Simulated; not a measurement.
# N2Au2P2Se6, PBE: a self-consistent calculation at fixed positions

Program: an electronic-structure code (development build), plane waves with its own PAW datasets. The cell is disordered. It was generated, and needn't be a real material.

## Input

Lengths are in Å, energies in eV and positions fractional. Keys for the starting density, mixing and convergence are left out.

```yaml
crystal:
  lattice:
    - [6.577152, 0.702426, -1.085684]
    - [1.075537, 6.528708, -0.812344]
    - [0.564074, 0.509956, 6.925227]
  atoms:
    - { symbol: "N", position: [0.970411, 0.758391, 0.559582] }
    - { symbol: "N", position: [0.368122, 0.184592, 0.079503] }
    - { symbol: Au, position: [0.422025, 0.790572, 0.852468] }
    - { symbol: Au, position: [0.372582, 0.546847, 0.446269] }
    - { symbol: P, position: [0.531629, 0.096339, 0.588751] }
    - { symbol: P, position: [0.709927, 0.206941, 0.261909] }
    - { symbol: Se, position: [0.006071, 0.863545, 0.064645] }
    - { symbol: Se, position: [0.638549, 0.797962, 0.26674] }
    - { symbol: Se, position: [0.804681, 0.269842, 0.851601] }
    - { symbol: Se, position: [0.011806, 0.43238, 0.201467] }
    - { symbol: Se, position: [0.164047, 0.456118, 0.808419] }
    - { symbol: Se, position: [0.088849, 0.112481, 0.52378] }
kpoints:
  mp_grid: { grid: [3, 3, 3], shift: [0.0, 0.0, 0.0] }
magnetization:
  spin_polarized: false
scf:
  occupations: { method: fermi_dirac }
  lower_state_search: "off"
hamiltonian:
  pseudopotentials: { kind: paw }
  xc: pbe
basis:
  ecutwfc: 420
```

## Result

- Free energy: -61375.2827 eV per cell, -5114.6069 eV per atom (its zero depends on the PAW datasets)
- Energy extrapolated to zero smearing: -61375.0896 eV per cell
- Valence electrons: 154
- k-points at the start of the run: 14
- Spin: not polarised

Electrons near each atom are the smooth valence density's integral over a sphere (radii in Å: N 1.02, Au 1.40, P 1.39, Se 1.40). The spheres may overlap, only waves up to 11 Å⁻¹ are summed, and the values aren't ionic charges.

| Atom | Electrons |
|---|---|
| N 1 | 4.14 |
| N 2 | 4.17 |
| Au 3 | 17.50 |
| Au 4 | 17.52 |
| P 5 | 3.79 |
| P 6 | 3.83 |
| Se 7 | 14.56 |
| Se 8 | 14.55 |
| Se 9 | 14.58 |
| Se 10 | 14.56 |
| Se 11 | 14.51 |
| Se 12 | 14.54 |

Long-wave Fourier components of the smooth valence density, as its integral over the cell times exp(-iG·r), in electrons:

| h k l | d, Å | Re | Im |
|---|---|---|---|
| 0 0 1 | 6.947 | 5.96 | -1.03 |
| 1 0 0 | 6.419 | 14.0 | -15.1 |
| 0 1 0 | 6.398 | -9.66 | 6.84 |
| 1 1 0 | 5.336 | 3.86 | -7.77 |
| 1 0 -1 | 4.879 | -4.32 | 13.5 |
| 0 1 -1 | 4.745 | -7.13 | 4.62 |
| 0 1 1 | 4.668 | 14.4 | 4.95 |
| 1 0 1 | 4.566 | 22.6 | 7.35 |
| 1 1 -1 | 4.380 | -12.4 | -17.8 |
| 1 1 1 | 4.098 | -0.06 | 17.3 |
| 1 -1 0 | 4.007 | -5.11 | 38.1 |
| 1 -1 -1 | 3.519 | -20.1 | 10.1 |
| 0 0 2 | 3.473 | -3.88 | 16.5 |
| 1 -1 1 | 3.425 | -29.8 | -25.9 |

This state isn't known to be the ground state.
